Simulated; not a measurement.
# Cl6MnRb2Na, HSE06: a self-consistent calculation at fixed positions

Program: an electronic-structure code (development build), plane waves with its own PAW datasets. The cell is a known structure type with other elements put in, at an estimated volume. It was generated, and needn't be a real material.

## Input

Lengths are in Å, energies in eV and positions fractional. Keys for the starting density, mixing and convergence are left out.

```yaml
crystal:
  lattice:
    - [0.0, 6.715164, 0.0]
    - [6.715164, 0.0, 0.0]
    - [3.357582, 3.357582, -4.91575]
  atoms:
    - { symbol: Cl, position: [0.231, 0.231, 0.538] }
    - { symbol: Cl, position: [0.769, 0.769, 0.462] }
    - { symbol: Mn, position: [0.0, 0.0, 0.0] }
    - { symbol: Rb, position: [0.75, 0.25, 0.5] }
    - { symbol: Rb, position: [0.25, 0.75, 0.5] }
    - { symbol: Cl, position: [0.221, 0.221, 0.0] }
    - { symbol: Cl, position: [0.221, 0.779, 0.0] }
    - { symbol: Cl, position: [0.779, 0.779, 0.0] }
    - { symbol: Cl, position: [0.779, 0.221, 0.0] }
    - { symbol: Na, position: [0.5, 0.5, 0.0] }
kpoints:
  mp_grid: { grid: [2, 2, 2], shift: [0, 0, 0] }
magnetization:
  spin_polarized: false
scf:
  occupations: { method: fermi_dirac }
hamiltonian:
  pseudopotentials: { kind: paw }
  xc: hse06
basis:
  ecutwfc: 420
```

## Result

The hybrid ran on the mesh above. Its free energy and density were then corrected to a 3×3×4 mesh, by adding the change that a PBE run showed between the two meshes.

- Free energy: -18417.4265 eV per cell, -1841.7427 eV per atom (its zero depends on the PAW datasets)
- Valence electrons: 84
- k-points at the start of the run: 4
- Spin: not polarised

Electrons near each atom are the smooth valence density's integral over a sphere (radii in Å: Cl 1.28, Mn 1.40, Rb 1.40, Na 1.40). The spheres may overlap, only waves up to 11 Å⁻¹ are summed, and the values aren't ionic charges.

| Atom | Electrons |
|---|---|
| Cl 1 | 6.34 |
| Cl 2 | 6.34 |
| Mn 3 | 15.67 |
| Rb 4 | 7.47 |
| Rb 5 | 7.47 |
| Cl 6 | 6.41 |
| Cl 7 | 6.41 |
| Cl 8 | 6.41 |
| Cl 9 | 6.41 |
| Na 10 | 8.37 |

Long-wave Fourier components of the smooth valence density, as its integral over the cell times exp(-iG·r), in electrons:

| h k l | d, Å | Re | Im |
|---|---|---|---|
| 0 1 0 | 5.545 | 10.8 | 0.00 |
| 0 1 1 | 5.545 | 10.8 | 0.00 |
| 1 0 0 | 5.545 | 10.8 | 0.00 |
| 1 0 1 | 5.545 | 10.8 | 0.00 |
| 0 0 1 | 4.916 | 18.6 | 0.00 |
| 1 1 1 | 4.748 | 19.2 | 0.00 |
| 1 -1 0 | 4.748 | 19.2 | 0.00 |
| 1 1 0 | 3.415 | 20.0 | 0.00 |
| 1 1 2 | 3.415 | 20.0 | 0.00 |
| 1 -1 1 | 3.415 | 20.0 | 0.00 |
| 1 -1 -1 | 3.415 | 20.0 | 0.00 |
| 0 2 1 | 3.358 | 20.2 | 0.00 |
| 2 0 1 | 3.358 | 20.2 | 0.00 |
| 0 1 2 | 2.945 | 3.65 | 0.00 |

This state isn't known to be the ground state.
